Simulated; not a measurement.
# Pt4S6K4Na2H2, r2SCAN: a self-consistent calculation at fixed positions

Program: an electronic-structure code (development build), plane waves with its own PAW datasets. The cell is a stack of two films. It was generated, and needn't be a real material.

## Input

Lengths are in Å, energies in eV and positions fractional. Keys for the starting density, mixing and convergence are left out.

```yaml
crystal:
  lattice:
    - [5.97578, 0.003409, 0.080058]
    - [2.504584, -6.556557, 0.232593]
    - [0.149031, -0.330187, 11.436449]
  atoms:
    - { symbol: Pt, position: [0.495282, 0.506837, 0.257181] }
    - { symbol: Pt, position: [0.35727, 0.810126, 0.574765] }
    - { symbol: Pt, position: [0.484227, 0.009321, 0.246321] }
    - { symbol: S, position: [0.762117, 0.368369, 0.085254] }
    - { symbol: S, position: [0.736988, 0.904168, 0.073862] }
    - { symbol: S, position: [0.63363, 0.195354, 0.41423] }
    - { symbol: S, position: [0.26355, 0.615142, 0.429198] }
    - { symbol: S, position: [0.379829, 0.812262, 0.12524] }
    - { symbol: S, position: [0.246972, 0.131031, 0.427707] }
    - { symbol: K, position: [0.185883, 0.415307, 0.080961] }
    - { symbol: K, position: [0.822665, 0.579245, 0.443994] }
    - { symbol: Pt, position: [0.380114, 0.301521, 0.56081] }
    - { symbol: K, position: [0.501945, 0.93279, 0.759901] }
    - { symbol: K, position: [0.625228, 0.484214, 0.900554] }
    - { symbol: Na, position: [0.072077, 0.496862, 0.769801] }
    - { symbol: Na, position: [0.111512, 0.866593, 0.883518] }
    - { symbol: H, position: [0.226092, 0.089547, 0.759175] }
    - { symbol: H, position: [0.894161, 0.333214, 0.898372] }
kpoints:
  mp_grid: { grid: [3, 3, 2], shift: [0.5, 0.5, 0.5] }
magnetization:
  spin_polarized: false
scf:
  occupations: { method: fermi_dirac, width: 0.013 }
  lower_state_search: "off"
hamiltonian:
  pseudopotentials: { kind: paw }
  xc: r2scan
basis:
  ecutwfc: 500
```

## Result

- Free energy: -64754.2687 eV per cell, -3597.4594 eV per atom (its zero depends on the PAW datasets)
- Energy extrapolated to zero smearing: -64754.2635 eV per cell
- Valence electrons: 164
- k-points at the start of the run: 9
- Spin: not polarised

Electrons near each atom are the smooth valence density's integral over a sphere (radii in Å: Pt 1.40, S 1.32, K 1.40, Na 1.40, H 0.66). The spheres may overlap, only waves up to 11 Å⁻¹ are summed, and the values aren't ionic charges.

| Atom | Electrons |
|---|---|
| Pt 1 | 16.92 |
| Pt 2 | 16.83 |
| Pt 3 | 16.95 |
| S 4 | 5.38 |
| S 5 | 5.13 |
| S 6 | 5.36 |
| S 7 | 5.39 |
| S 8 | 5.32 |
| S 9 | 5.30 |
| K 10 | 7.92 |
| K 11 | 7.90 |
| Pt 12 | 17.09 |
| K 13 | 8.18 |
| K 14 | 8.39 |
| Na 15 | 8.25 |
| Na 16 | 8.20 |
| H 17 | 0.67 |
| H 18 | 0.70 |

Long-wave Fourier components of the smooth valence density, as its integral over the cell times exp(-iG·r), in electrons:

| h k l | d, Å | Re | Im |
|---|---|---|---|
| 0 0 1 | 11.418 | -17.8 | -15.4 |
| 0 1 0 | 6.550 | -11.6 | 4.68 |
| 0 1 1 | 5.832 | -8.13 | 6.40 |
| 0 0 2 | 5.709 | -0.17 | -6.90 |
| 1 0 0 | 5.583 | -50.5 | -27.9 |
| 0 1 -1 | 5.541 | 6.16 | 1.17 |
| 1 1 0 | 5.275 | -6.57 | -5.34 |
| 1 0 1 | 5.023 | 30.9 | 44.1 |
| 1 0 -1 | 5.009 | 9.44 | -4.74 |
| 1 1 1 | 4.885 | 9.27 | -5.08 |
| 1 1 -1 | 4.698 | 4.16 | -0.93 |
| 0 1 2 | 4.436 | -9.13 | -10.3 |
| 0 1 -2 | 4.183 | -5.65 | 0.53 |
| 1 0 2 | 3.999 | 0.30 | 12.3 |

This state isn't known to be the ground state.
